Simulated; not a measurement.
# Hg2Hf2O8, PBE: a self-consistent calculation at fixed positions

Program: an electronic-structure code (development build), plane waves with its own PAW datasets. The cell is a known structure type with other elements put in, at an estimated volume. It was generated, and needn't be a real material.

## Input

Lengths are in Å, energies in eV and positions fractional. Keys for the starting density, mixing and convergence are left out.

```yaml
crystal:
  lattice:
    - [5.334082, 0.0, 0.0]
    - [0.0, 6.255567, 0.0]
    - [-0.271925, 0.0, 5.63643]
  atoms:
    - { symbol: Hg, position: [0.0, 0.16966, 0.25] }
    - { symbol: Hg, position: [0.0, 0.83034, 0.75] }
    - { symbol: Hf, position: [0.5, 0.6811, 0.25] }
    - { symbol: Hf, position: [0.5, 0.3189, 0.75] }
    - { symbol: O, position: [0.2078, 0.1056, 0.9375] }
    - { symbol: O, position: [0.7922, 0.1056, 0.5625] }
    - { symbol: O, position: [0.7922, 0.8944, 0.0625] }
    - { symbol: O, position: [0.2078, 0.8944, 0.4375] }
    - { symbol: O, position: [0.2595, 0.3712, 0.3881] }
    - { symbol: O, position: [0.7405, 0.3712, 0.1119] }
    - { symbol: O, position: [0.7405, 0.6288, 0.6119] }
    - { symbol: O, position: [0.2595, 0.6288, 0.8881] }
kpoints:
  mp_grid: { grid: [4, 3, 3], shift: [0.5, 0.0, 0.5] }
magnetization:
  spin_polarized: false
scf:
  occupations: { method: gaussian, width: 0.0664 }
  lower_state_search: "off"
hamiltonian:
  pseudopotentials: { kind: paw }
  xc: pbe
basis:
  ecutwfc: 420
```

## Result

- Free energy: -63600.1195 eV per cell, -5300.0100 eV per atom (its zero depends on the PAW datasets)
- Energy extrapolated to zero smearing: -63600.1139 eV per cell
- Valence electrons: 140
- k-points at the start of the run: 12
- Spin: not polarised

Electrons near each atom are the smooth valence density's integral over a sphere (radii in Å: Hg 1.40, Hf 1.40, O 0.95). The spheres may overlap, only waves up to 11 Å⁻¹ are summed, and the values aren't ionic charges.

| Atom | Electrons |
|---|---|
| Hg 1 | 18.81 |
| Hg 2 | 18.81 |
| Hf 3 | 23.41 |
| Hf 4 | 23.41 |
| O 5 | 5.50 |
| O 6 | 5.50 |
| O 7 | 5.50 |
| O 8 | 5.50 |
| O 9 | 5.57 |
| O 10 | 5.57 |
| O 11 | 5.57 |
| O 12 | 5.57 |

Long-wave Fourier components of the smooth valence density, as its integral over the cell times exp(-iG·r), in electrons:

| h k l | d, Å | Re | Im |
|---|---|---|---|
| 0 1 0 | 6.256 | -0.20 | 0.00 |
| 1 0 0 | 5.328 | -6.09 | 0.00 |
| 0 1 1 | 4.187 | 5.39 | 0.00 |
| 0 1 -1 | 4.187 | -5.39 | 0.00 |
| 1 1 0 | 4.056 | 36.4 | 0.00 |
| 1 -1 0 | 4.056 | 36.4 | 0.00 |
| 1 1 -1 | 3.351 | 54.9 | 0.00 |
| 1 -1 -1 | 3.351 | -54.9 | 0.00 |
| 1 1 1 | 3.236 | -53.6 | 0.00 |
| 1 -1 1 | 3.236 | 53.6 | 0.00 |
| 0 2 0 | 3.128 | -32.9 | 0.00 |
| 0 0 2 | 2.818 | -41.6 | 0.00 |
| 0 2 1 | 2.735 | -27.1 | 0.00 |
| 0 2 -1 | 2.735 | 27.1 | 0.00 |

This state isn't known to be the ground state.
